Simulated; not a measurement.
# K2SbMnO6, PBEsol +U: a self-consistent calculation at fixed positions

Program: an electronic-structure code (development build), plane waves with its own PAW datasets. The cell is a known structure type with other elements put in, at an estimated volume. It was generated, and needn't be a real material.

## Input

Lengths are in Å, energies in eV and positions fractional. Keys for the starting density, mixing and convergence are left out.

```yaml
crystal:
  lattice:
    - [0.0, 5.656401, 0.0]
    - [5.656401, 0.0, 0.0]
    - [2.8282, 2.8282, -4.114351]
  atoms:
    - { symbol: K, position: [0.258, 0.758, 0.484] }
    - { symbol: K, position: [0.758, 0.258, 0.484] }
    - { symbol: Sb, position: [0.001, 0.001, 0.998] }
    - { symbol: Mn, position: [0.496, 0.496, 0.008] }
    - { symbol: O, position: [0.767, 0.767, 0.466] }
    - { symbol: O, position: [0.232, 0.232, 0.536] }
    - { symbol: O, position: [0.263, 0.263, 0.956] }
    - { symbol: O, position: [0.263, 0.781, 0.956] }
    - { symbol: O, position: [0.781, 0.781, 0.956] }
    - { symbol: O, position: [0.781, 0.263, 0.956] }
kpoints:
  mp_grid: { grid: [4, 4, 5], shift: [0.5, 0.5, 0.5] }
magnetization:
  spin_polarized: false
scf:
  occupations: { method: fermi_dirac }
  lower_state_search: "off"
hamiltonian:
  pseudopotentials: { kind: paw }
  xc: pbesol
  hubbard:
    projectors: all-electron-ortho-atomic
    sites: [{ species: Mn, l: d, u_eff: 3.29 }]
basis:
  ecutwfc: 420
```

## Result

- Free energy: -16666.4189 eV per cell, -1666.6419 eV per atom (its zero depends on the PAW datasets)
- Energy extrapolated to zero smearing: -16666.2772 eV per cell
- Valence electrons: 84
- k-points at the start of the run: 26
- Spin: not polarised

Electrons near each atom are the smooth valence density's integral over a sphere (radii in Å: K 1.40, Sb 1.40, Mn 1.40, O 0.95). The spheres may overlap, only waves up to 11 Å⁻¹ are summed, and the values aren't ionic charges.

| Atom | Electrons |
|---|---|
| K 1 | 7.90 |
| K 2 | 7.90 |
| Sb 3 | 14.43 |
| Mn 4 | 14.25 |
| O 5 | 5.61 |
| O 6 | 5.62 |
| O 7 | 5.62 |
| O 8 | 5.62 |
| O 9 | 5.62 |
| O 10 | 5.62 |

Eigenvalues of the Hubbard occupation matrices (for one spin):

- Mn 4 3d: 0.22 0.34 0.35 0.86 0.86

Long-wave Fourier components of the smooth valence density, as its integral over the cell times exp(-iG·r), in electrons:

| h k l | d, Å | Re | Im |
|---|---|---|---|
| 0 1 1 | 4.661 | 1.38 | 0.52 |
| 1 0 1 | 4.661 | 1.38 | 0.52 |
| 0 1 0 | 4.661 | 1.38 | -0.52 |
| 1 0 0 | 4.661 | 1.38 | -0.52 |
| 0 0 1 | 4.114 | 19.5 | 3.98 |
| 1 1 1 | 4.000 | 20.0 | 0.00 |
| 1 -1 0 | 4.000 | 20.0 | 0.00 |
| 1 1 0 | 2.868 | 19.5 | -0.61 |
| 1 1 2 | 2.868 | 19.5 | 0.61 |
| 1 -1 1 | 2.868 | 19.5 | 0.61 |
| 1 -1 -1 | 2.868 | 19.5 | -0.61 |
| 0 2 1 | 2.828 | 19.2 | 0.00 |
| 2 0 1 | 2.828 | 19.2 | 0.00 |
| 0 1 2 | 2.468 | -3.18 | 1.20 |

A later search on this cell and these settings reached a state 1.5 meV per atom lower, so the state above isn't the ground state.
